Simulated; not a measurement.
# Co2O6Pb2, PBEsol +U: a self-consistent calculation at fixed positions

Program: an electronic-structure code (development build), plane waves with its own PAW datasets. The cell is a known structure type with other elements put in, at an estimated volume. It was generated, and needn't be a real material.

## Input

Lengths are in Å, energies in eV and positions fractional. Keys for the starting density, mixing and convergence are left out.

```yaml
crystal:
  lattice:
    - [0.0, 3.87304532, 3.87304532]
    - [3.87304532, 0.0, 3.87304532]
    - [3.87304532, 3.87304532, 0.0]
  atoms:
    - { symbol: Co, position: [0.0, 0.0, 0.0], spin: 5.0 }
    - { symbol: Co, position: [0.5, 0.5, 0.5], spin: -5.0 }
    - { symbol: O, position: [0.75, 0.25, 0.25] }
    - { symbol: O, position: [0.25, 0.75, 0.75] }
    - { symbol: O, position: [0.25, 0.75, 0.25] }
    - { symbol: O, position: [0.75, 0.25, 0.75] }
    - { symbol: O, position: [0.25, 0.25, 0.75] }
    - { symbol: O, position: [0.75, 0.75, 0.25] }
    - { symbol: Pb, position: [0.25, 0.25, 0.25] }
    - { symbol: Pb, position: [0.75, 0.75, 0.75] }
kpoints:
  mp_grid: { grid: [4, 4, 4], shift: [0.0, 0.0, 0.0] }
magnetization:
  spin_polarized: true
scf:
  occupations: { method: fermi_dirac }
hamiltonian:
  pseudopotentials: { kind: paw }
  xc: pbesol
  hubbard:
    projectors: all-electron-ortho-atomic
    sites: [{ species: Co, l: d, u_eff: 3.59 }]
basis:
  ecutwfc: 420
```

## Result

- Free energy: -37049.8978 eV per cell, -3704.9898 eV per atom (its zero depends on the PAW datasets)
- Energy extrapolated to zero smearing: -37049.8072 eV per cell
- Valence electrons: 98
- k-points at the start of the run: 36 (the crystal's symmetry wasn't imposed)
- Spin: collinear
- Total spin moment of the cell: about -4.4 μB

Electrons near each atom are the smooth valence density's integral over a sphere (radii in Å: Co 1.39, O 0.95, Pb 1.40). The spheres may overlap, only waves up to 11 Å⁻¹ are summed, and the values aren't ionic charges. The spin moments are the program's own, from other spheres that don't overlap.

| Atom | Electrons | Spin moment, μB |
|---|---|---|
| Co 1 | 17.46 | -1.94 |
| Co 2 | 17.46 | -1.94 |
| O 3 | 5.58 | -0.02 |
| O 4 | 5.58 | -0.02 |
| O 5 | 5.58 | -0.02 |
| O 6 | 5.58 | -0.02 |
| O 7 | 5.58 | -0.03 |
| O 8 | 5.58 | -0.03 |
| Pb 9 | 11.68 | -0.02 |
| Pb 10 | 11.68 | -0.02 |

Long-wave Fourier components of the smooth valence density, as the integral over the cell of the density times exp(-iG·r), in electrons:

| h k l | d, Å | Re | Im |
|---|---|---|---|
| 0 1 1 | 3.873 | 19.1 | 0.00 |
| 1 0 1 | 3.873 | 19.1 | 0.00 |
| 1 1 0 | 3.873 | 19.1 | 0.00 |
| 0 1 -1 | 2.739 | 28.7 | 0.00 |
| 1 0 -1 | 2.739 | 28.6 | 0.00 |
| 1 1 2 | 2.739 | 28.6 | 0.00 |
| 1 2 1 | 2.739 | 28.7 | 0.00 |
| 1 -1 0 | 2.739 | 28.7 | 0.00 |
| 2 1 1 | 2.739 | 28.7 | 0.00 |
| 0 1 2 | 2.336 | 0.04 | 0.00 |
| 0 2 1 | 2.336 | -0.04 | 0.00 |
| 1 0 2 | 2.336 | -0.04 | 0.00 |
| 1 2 0 | 2.336 | -0.07 | 0.00 |
| 1 2 2 | 2.336 | -0.04 | 0.00 |

This state isn't known to be the ground state.
